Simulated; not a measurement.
# ScSn7O16, r2SCAN: a self-consistent calculation at fixed positions

Program: an electronic-structure code (development build), plane waves with its own PAW datasets. The cell is a crystal's, with a point defect. It was generated, and needn't be a real material.

## Input

Lengths are in Å, energies in eV and positions fractional. Keys for the starting density, mixing and convergence are left out.

```yaml
crystal:
  lattice:
    - [4.71451997, 4.71451997, 0.0]
    - [-4.71451997, 4.71451997, 0.0]
    - [0.0, 0.0, 6.22316636]
  atoms:
    - { symbol: Sc, position: [0.0, 0.0, 0.0] }
    - { symbol: Sn, position: [0.0, 0.0, 0.5] }
    - { symbol: Sn, position: [0.5, 0.5, 0.0] }
    - { symbol: Sn, position: [0.5, 0.5, 0.5] }
    - { symbol: Sn, position: [0.5, 0.0, 0.25] }
    - { symbol: Sn, position: [0.5, 0.0, 0.75] }
    - { symbol: Sn, position: [0.0, 0.5, 0.25] }
    - { symbol: Sn, position: [0.0, 0.5, 0.75] }
    - { symbol: O, position: [0.311228446, 0.0, 0.0], spin: 0.167 }
    - { symbol: O, position: [0.304, 0.0, 0.5] }
    - { symbol: O, position: [0.804, 0.5, 0.0] }
    - { symbol: O, position: [0.804, 0.5, 0.5] }
    - { symbol: O, position: [0.688771554, 0.0, 0.0], spin: 0.167 }
    - { symbol: O, position: [0.696, 0.0, 0.5] }
    - { symbol: O, position: [0.196, 0.5, 0.0] }
    - { symbol: O, position: [0.196, 0.5, 0.5] }
    - { symbol: O, position: [0.5, 0.696, 0.25] }
    - { symbol: O, position: [0.5, 0.696, 0.75] }
    - { symbol: O, position: [0.0, 0.20064914, 0.255930026], spin: 0.167 }
    - { symbol: O, position: [0.0, 0.20064914, 0.744069974], spin: 0.167 }
    - { symbol: O, position: [0.5, 0.304, 0.25] }
    - { symbol: O, position: [0.5, 0.304, 0.75] }
    - { symbol: O, position: [0.0, 0.79935086, 0.255930026], spin: 0.167 }
    - { symbol: O, position: [0.0, 0.79935086, 0.744069974], spin: 0.167 }
kpoints:
  mp_grid: { grid: [3, 3, 3], shift: [0.0, 0.0, 0.0] }
magnetization:
  spin_polarized: true
scf:
  occupations: { method: fermi_dirac, width: 0.0177 }
hamiltonian:
  pseudopotentials: { kind: paw }
  xc: r2scan
basis:
  ecutwfc: 500
```

## Result

- Free energy: -53513.4905 eV per cell, -2229.7288 eV per atom (its zero depends on the PAW datasets)
- Energy extrapolated to zero smearing: -53513.4877 eV per cell
- Valence electrons: 205
- k-points at the start of the run: 8
- Spin: collinear, with every site's spin moment under 0.01 μB

Electrons near each atom are the smooth valence density's integral over a sphere (radii in Å: Sc 1.40, Sn 1.40, O 0.95). The spheres may overlap, only waves up to 11 Å⁻¹ are summed, and the values aren't ionic charges.

| Atom | Electrons |
|---|---|
| Sc 1 | 10.12 |
| Sn 2 | 12.88 |
| Sn 3 | 12.85 |
| Sn 4 | 12.86 |
| Sn 5 | 12.93 |
| Sn 6 | 12.93 |
| Sn 7 | 12.93 |
| Sn 8 | 12.93 |
| O 9 | 5.83 |
| O 10 | 5.84 |
| O 11 | 5.85 |
| O 12 | 5.85 |
| O 13 | 5.83 |
| O 14 | 5.84 |
| O 15 | 5.85 |
| O 16 | 5.85 |
| O 17 | 5.85 |
| O 18 | 5.85 |
| O 19 | 5.82 |
| O 20 | 5.82 |
| O 21 | 5.85 |
| O 22 | 5.85 |
| O 23 | 5.82 |
| O 24 | 5.82 |

Long-wave Fourier components of the smooth valence density, as its integral over the cell times exp(-iG·r), in electrons:

| h k l | d, Å | Re | Im |
|---|---|---|---|
| 0 1 0 | 6.667 | -3.19 | 0.00 |
| 1 0 0 | 6.667 | -3.01 | 0.00 |
| 0 0 1 | 6.223 | -3.37 | 0.00 |
| 1 1 0 | 4.715 | -3.37 | 0.00 |
| 1 -1 0 | 4.715 | -3.37 | 0.00 |
| 0 1 1 | 4.549 | -2.45 | 0.00 |
| 0 1 -1 | 4.549 | -2.45 | 0.00 |
| 1 0 1 | 4.549 | -3.56 | 0.00 |
| 1 0 -1 | 4.549 | -3.56 | 0.00 |
| 1 1 1 | 3.758 | -2.72 | 0.00 |
| 1 1 -1 | 3.758 | -2.72 | 0.00 |
| 1 -1 1 | 3.758 | -2.72 | 0.00 |
| 1 -1 -1 | 3.758 | -2.72 | 0.00 |
| 0 2 0 | 3.334 | 75.2 | 0.00 |

This state isn't known to be the ground state.
